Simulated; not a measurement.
# MoS2, r2SCAN50: a self-consistent calculation at fixed positions

Program: an electronic-structure code (development build), plane waves with its own PAW datasets. The cell is a known structure type with other elements put in, at an estimated volume. It was generated, and needn't be a real material.

## Input

Lengths are in Å, energies in eV and positions fractional. Keys for the starting density, mixing and convergence are left out.

```yaml
crystal:
  lattice:
    - [3.138555, 0.0, 0.0]
    - [-1.569278, 2.718071, 0.0]
    - [0.0, -1.812044, 6.125381]
  atoms:
    - { symbol: Mo, position: [0.0, 0.0, 0.0] }
    - { symbol: S, position: [0.2497, 0.4994, 0.7491] }
    - { symbol: S, position: [0.419, 0.838, 0.257] }
kpoints:
  mp_grid: { grid: [4, 4, 2], shift: [0, 0, 0] }
magnetization:
  spin_polarized: false
scf:
  occupations: { method: fermi_dirac, width: 0.0515 }
hamiltonian:
  pseudopotentials: { kind: paw }
  xc: r2scan50
basis:
  ecutwfc: 500
```

## Result

The hybrid ran on the mesh above. Its free energy and density were then corrected to a 7×7×3 mesh, by adding the change that an r2SCAN run showed between the two meshes.

- Free energy: -6778.8784 eV per cell, -2259.6261 eV per atom (its zero depends on the PAW datasets)
- Valence electrons: 26
- k-points at the start of the run: 14
- Spin: not polarised

Electrons near each atom are the smooth valence density's integral over a sphere (radii in Å: Mo 1.40, S 1.32). The spheres may overlap, only waves up to 11 Å⁻¹ are summed, and the values aren't ionic charges.

| Atom | Electrons |
|---|---|
| Mo 1 | 12.95 |
| S 2 | 5.56 |
| S 3 | 5.51 |

Long-wave Fourier components of the smooth valence density, as its integral over the cell times exp(-iG·r), in electrons:

| h k l | d, Å | Re | Im |
|---|---|---|---|
| 0 0 1 | 6.125 | 11.6 | 0.00 |
| 0 0 2 | 3.063 | 2.47 | 0.20 |
| 1 0 0 | 2.689 | 4.90 | -3.16 |
| 1 -1 0 | 2.689 | 4.90 | 3.16 |
| 0 1 -1 | 2.689 | 4.90 | 3.16 |
| 1 -1 1 | 2.606 | 5.52 | 1.67 |
| 1 0 -1 | 2.606 | 5.52 | -1.67 |
| 0 1 0 | 2.606 | 5.52 | 1.67 |
| 1 0 1 | 2.339 | 6.30 | 1.33 |
| 0 1 -2 | 2.339 | 6.30 | -1.32 |
| 1 -1 -1 | 2.339 | 6.30 | -1.33 |
| 1 0 -2 | 2.185 | 5.88 | 1.81 |
| 1 -1 2 | 2.185 | 5.88 | -1.81 |
| 0 1 1 | 2.185 | 5.88 | -1.81 |

This state isn't known to be the ground state.
